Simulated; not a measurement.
# PBr2H, PBE: a self-consistent calculation at fixed positions

Program: an electronic-structure code (development build), plane waves with its own PAW datasets. The system is an isolated atom, molecule or cluster in a periodic box.

## Input

Lengths are in Å, energies in eV and positions fractional. Keys for the starting density, mixing and convergence are left out.

```yaml
crystal:
  lattice:
    - [11.381853, 0.0, 0.0]
    - [0.0, 10.09934, 0.0]
    - [0.0, 0.0, 11.310827]
  atoms:
    - { symbol: P, position: [0.5198296, 0.424458138, 0.53943416] }
    - { symbol: Br, position: [0.623369996, 0.469954888, 0.37899503] }
    - { symbol: H, position: [0.580550593, 0.493887384, 0.62100497] }
    - { symbol: Br, position: [0.376630004, 0.575541862, 0.503564377] }
kpoints:
  mp_grid: { grid: [1, 1, 1], shift: [0.0, 0.0, 0.0] }
magnetization:
  spin_polarized: false
scf:
  occupations: { method: fermi_dirac }
  lower_state_search: "off"
hamiltonian:
  pseudopotentials: { kind: paw }
  xc: pbe
basis:
  ecutwfc: 420
```

## Result

- Free energy: -6338.6051 eV per cell, -1584.6513 eV per atom (its zero depends on the PAW datasets)
- Energy extrapolated to zero smearing: -6338.6051 eV per cell
- Valence electrons: 20
- k-points at the start of the run: 1
- Spin: not polarised

Electrons near each atom are the smooth valence density's integral over a sphere (radii in Å: P 1.39, Br 1.40, H 0.66). The spheres may overlap, only waves up to 11 Å⁻¹ are summed, and the values aren't ionic charges.

| Atom | Electrons |
|---|---|
| P 1 | 4.80 |
| Br 2 | 6.12 |
| H 3 | 0.80 |
| Br 4 | 6.08 |

Long-wave Fourier components of the smooth valence density, as its integral over the cell times exp(-iG·r), in electrons:

| h k l | d, Å | Re | Im |
|---|---|---|---|
| 1 0 0 | 11.382 | -14.8 | 0.97 |
| 0 0 1 | 11.311 | -16.5 | -2.66 |
| 0 1 0 | 10.099 | -17.0 | -0.34 |
| 1 0 1 | 8.023 | 15.0 | 1.77 |
| 1 0 -1 | 8.023 | 9.62 | -1.05 |
| 1 1 0 | 7.554 | 15.5 | -0.51 |
| 1 -1 0 | 7.554 | 9.58 | -1.95 |
| 0 1 1 | 7.533 | 13.6 | 2.42 |
| 0 1 -1 | 7.533 | 14.4 | -2.57 |
| 1 1 1 | 6.282 | -15.2 | -2.16 |
| 1 1 -1 | 6.282 | -10.7 | 1.38 |
| 1 -1 1 | 6.282 | -10.3 | -0.55 |
| 1 -1 -1 | 6.282 | -5.29 | 1.33 |
| 2 0 0 | 5.691 | 4.25 | -1.55 |

This state isn't known to be the ground state.
